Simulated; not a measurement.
# Zn2CaAs2O8, r2SCAN: a self-consistent calculation at fixed positions

Program: an electronic-structure code (development build), plane waves with its own PAW datasets. The cell is a known structure type with other elements put in, at an estimated volume. It was generated, and needn't be a real material.

## Input

Lengths are in Å, energies in eV and positions fractional. Keys for the starting density, mixing and convergence are left out.

```yaml
crystal:
  lattice:
    - [5.261332, 0.0, 0.0]
    - [0.486709, 6.960216, 0.0]
    - [-2.096491, -1.821475, 4.722268]
  atoms:
    - { symbol: Zn, position: [0.2332, 0.1855, 0.742] }
    - { symbol: Zn, position: [0.7668, 0.8145, 0.258] }
    - { symbol: Ca, position: [0.5, 0.5, 0.5] }
    - { symbol: As, position: [0.8607, 0.2785, 0.136] }
    - { symbol: As, position: [0.1393, 0.7215, 0.864] }
    - { symbol: O, position: [0.18, 0.342, 0.123] }
    - { symbol: O, position: [0.82, 0.658, 0.877] }
    - { symbol: O, position: [0.892, 0.116, 0.339] }
    - { symbol: O, position: [0.108, 0.884, 0.661] }
    - { symbol: O, position: [0.65, 0.163, 0.755] }
    - { symbol: O, position: [0.35, 0.837, 0.245] }
    - { symbol: O, position: [0.748, 0.527, 0.283] }
    - { symbol: O, position: [0.252, 0.473, 0.717] }
kpoints:
  mp_grid: { grid: [4, 3, 4], shift: [0.0, 0.0, 0.0] }
magnetization:
  spin_polarized: false
scf:
  occupations: { method: fermi_dirac, width: 0.0489 }
  lower_state_search: "off"
hamiltonian:
  pseudopotentials: { kind: paw }
  xc: r2scan
basis:
  ecutwfc: 500
```

## Result

- Free energy: -22750.5122 eV per cell, -1750.0394 eV per atom (its zero depends on the PAW datasets)
- Energy extrapolated to zero smearing: -22750.5122 eV per cell
- Valence electrons: 112
- k-points at the start of the run: 26
- Spin: not polarised

Electrons near each atom are the smooth valence density's integral over a sphere (radii in Å: Zn 1.40, Ca 1.40, As 1.40, O 0.95). The spheres may overlap, only waves up to 11 Å⁻¹ are summed, and the values aren't ionic charges.

| Atom | Electrons |
|---|---|
| Zn 1 | 11.24 |
| Zn 2 | 11.24 |
| Ca 3 | 9.00 |
| As 4 | 15.35 |
| As 5 | 15.35 |
| O 6 | 5.76 |
| O 7 | 5.76 |
| O 8 | 5.68 |
| O 9 | 5.68 |
| O 10 | 5.59 |
| O 11 | 5.59 |
| O 12 | 5.76 |
| O 13 | 5.76 |

Long-wave Fourier components of the smooth valence density, as its integral over the cell times exp(-iG·r), in electrons:

| h k l | d, Å | Re | Im |
|---|---|---|---|
| 0 1 0 | 6.494 | -7.77 | 0.00 |
| 1 0 0 | 4.846 | 16.8 | 0.00 |
| 0 0 1 | 4.722 | 7.60 | 0.00 |
| 0 1 -1 | 4.710 | -0.94 | 0.00 |
| 1 0 -1 | 4.309 | -17.8 | 0.00 |
| 1 1 -1 | 4.115 | 14.2 | 0.00 |
| 1 -1 0 | 4.038 | 3.96 | 0.00 |
| 1 1 0 | 3.746 | 6.91 | 0.00 |
| 0 1 1 | 3.296 | -2.49 | 0.00 |
| 0 2 -1 | 3.284 | -44.9 | 0.00 |
| 0 2 0 | 3.247 | -23.0 | 0.00 |
| 1 -1 -1 | 3.226 | -34.2 | 0.00 |
| 1 2 -1 | 2.992 | 6.72 | 0.00 |
| 1 -1 1 | 2.933 | 1.54 | 0.00 |

This state isn't known to be the ground state.
